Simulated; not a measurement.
# Pd4As4S4, a composed functional: a self-consistent calculation at fixed positions

Program: an electronic-structure code (development build), plane waves with its own PAW datasets. The cell is a slab in vacuum. It was generated, and needn't be a real material.

## Input

Lengths are in Å, energies in eV and positions fractional. Keys for the starting density, mixing and convergence are left out.

```yaml
crystal:
  lattice:
    - [5.949848, 0.0, 0.0]
    - [-0.213738, -8.368501, 0.0]
    - [0.0, 0.0, 11.333765]
  atoms:
    - { symbol: Pd, position: [0.023919, 0.739508, 0.252899] }
    - { symbol: Pd, position: [0.481493, 0.939177, 0.054643] }
    - { symbol: Pd, position: [0.036237, 0.189164, 0.228306] }
    - { symbol: Pd, position: [0.545349, 0.438943, 0.062421] }
    - { symbol: As, position: [0.650087, 0.188363, 0.322686] }
    - { symbol: As, position: [0.116955, 0.965422, 0.330025] }
    - { symbol: As, position: [0.377581, 0.591027, 0.241752] }
    - { symbol: As, position: [0.883647, 0.043415, 0.055398] }
    - { symbol: S, position: [0.383816, 0.179758, 0.166097] }
    - { symbol: S, position: [0.884964, 0.463969, 0.105796] }
    - { symbol: S, position: [0.607638, 0.819159, 0.217287] }
    - { symbol: S, position: [0.079741, 0.840485, 0.054071] }
kpoints:
  mp_grid: { grid: [3, 2, 1], shift: [0.5, 0.0, 0.0] }
magnetization:
  spin_polarized: false
scf:
  occupations: { method: fermi_dirac }
  lower_state_search: "off"
hamiltonian:
  pseudopotentials: { kind: paw }
  xc: { exchange: { b88: 0.25, rpw86: 0.75 }, correlation: pbe }
basis:
  ecutwfc: 420
```

## Result

- Free energy: -51226.8037 eV per cell, -4268.9003 eV per atom (its zero depends on the PAW datasets)
- Energy extrapolated to zero smearing: -51226.6501 eV per cell
- Valence electrons: 156
- k-points at the start of the run: 4
- Spin: not polarised

Electrons near each atom are the smooth valence density's integral over a sphere (radii in Å: Pd 1.40, As 1.40, S 1.32). The spheres may overlap, only waves up to 11 Å⁻¹ are summed, and the values aren't ionic charges.

| Atom | Electrons |
|---|---|
| Pd 1 | 17.49 |
| Pd 2 | 17.36 |
| Pd 3 | 17.62 |
| Pd 4 | 17.33 |
| As 5 | 13.77 |
| As 6 | 14.30 |
| As 7 | 13.89 |
| As 8 | 14.19 |
| S 9 | 5.48 |
| S 10 | 5.37 |
| S 11 | 5.38 |
| S 12 | 5.48 |

Long-wave Fourier components of the smooth valence density, as the integral over the cell of the density times exp(-iG·r), in electrons:

| h k l | d, Å | Re | Im |
|---|---|---|---|
| 0 0 1 | 11.334 | 49.2 | -108 |
| 0 1 0 | 8.368 | 28.0 | -1.62 |
| 0 1 1 | 6.732 | 3.90 | -14.8 |
| 0 1 -1 | 6.732 | 4.65 | 16.0 |
| 1 0 0 | 5.948 | 3.04 | -1.06 |
| 0 0 2 | 5.667 | -27.4 | -26.7 |
| 1 0 1 | 5.267 | -22.4 | -3.29 |
| 1 0 -1 | 5.267 | -7.29 | 20.3 |
| 1 -1 0 | 4.908 | 5.99 | -4.62 |
| 1 1 0 | 4.791 | 39.5 | 5.07 |
| 0 1 2 | 4.692 | 5.16 | 3.24 |
| 0 1 -2 | 4.692 | 4.72 | -11.1 |
| 1 -1 1 | 4.504 | 2.16 | 1.74 |
| 1 -1 -1 | 4.504 | 7.38 | 12.0 |

This state isn't known to be the ground state.
